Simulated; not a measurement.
# Si2Ag2Sr, HSE06 with spin-orbit coupling: a self-consistent calculation at fixed positions

Program: an electronic-structure code (development build), plane waves with its own PAW datasets. The cell matches entry 7209362 of the Crystallography Open Database, at 0.970 times its volume per atom.

## Input

Lengths are in Å, energies in eV and positions fractional. Keys for the starting density, mixing and convergence are left out.

```yaml
crystal:
  lattice:
    - [0.0, 4.335986, 0.0]
    - [4.335986, 0.0, 0.0]
    - [2.167993, 2.167993, -5.187344]
  atoms:
    - { symbol: Si, position: [0.389, 0.389, 0.222] }
    - { symbol: Si, position: [0.611, 0.611, 0.778] }
    - { symbol: Ag, position: [0.75, 0.25, 0.5] }
    - { symbol: Ag, position: [0.25, 0.75, 0.5] }
    - { symbol: Sr, position: [0.0, 0.0, 0.0] }
kpoints:
  mp_grid: { grid: [3, 3, 2], shift: [0, 0, 0] }
magnetization:
  noncollinear: true
  spin_orbit: true
scf:
  occupations: { method: fermi_dirac, width: 0.011 }
hamiltonian:
  pseudopotentials: { kind: paw_fr }
  xc: hse06
basis:
  ecutwfc: 420
```

## Result

The hybrid ran on the mesh above. Its free energy and density were then corrected to a 5×5×4 mesh, by adding the change that a PBE run showed between the two meshes.

- Free energy: -20005.4750 eV per cell, -4001.0950 eV per atom (its zero depends on the PAW datasets)
- Valence electrons: 56
- k-points at the start of the run: 8
- Spin: spinor wavefunctions, with every site's spin moment under 0.01 μB

Electrons near each atom are the smooth valence density's integral over a sphere (radii in Å: Si 1.40, Ag 1.40, Sr 1.40). The spheres may overlap, only waves up to 11 Å⁻¹ are summed, and the values aren't ionic charges.

| Atom | Electrons |
|---|---|
| Si 1 | 3.45 |
| Si 2 | 3.45 |
| Ag 3 | 18.25 |
| Ag 4 | 18.25 |
| Sr 5 | 8.08 |

Long-wave Fourier components of the smooth valence density, as its integral over the cell times exp(-iG·r), in electrons:

| h k l | d, Å | Re | Im |
|---|---|---|---|
| 0 0 1 | 5.187 | -24.5 | 0.00 |
| 0 1 0 | 4.001 | 3.10 | 0.00 |
| 0 1 1 | 4.001 | 3.09 | 0.00 |
| 1 0 0 | 4.001 | 3.10 | 0.00 |
| 1 0 1 | 4.001 | 3.09 | 0.00 |
| 1 1 1 | 3.066 | -18.7 | 0.00 |
| 1 -1 0 | 3.066 | -18.7 | 0.00 |
| 0 1 2 | 2.704 | 4.70 | 0.00 |
| 0 1 -1 | 2.704 | 4.70 | 0.00 |
| 1 0 2 | 2.704 | 4.70 | 0.00 |
| 1 0 -1 | 2.704 | 4.70 | 0.00 |
| 1 1 0 | 2.639 | 26.9 | 0.00 |
| 1 1 2 | 2.639 | 26.9 | 0.00 |
| 1 -1 1 | 2.639 | 26.9 | 0.00 |

This state isn't known to be the ground state.
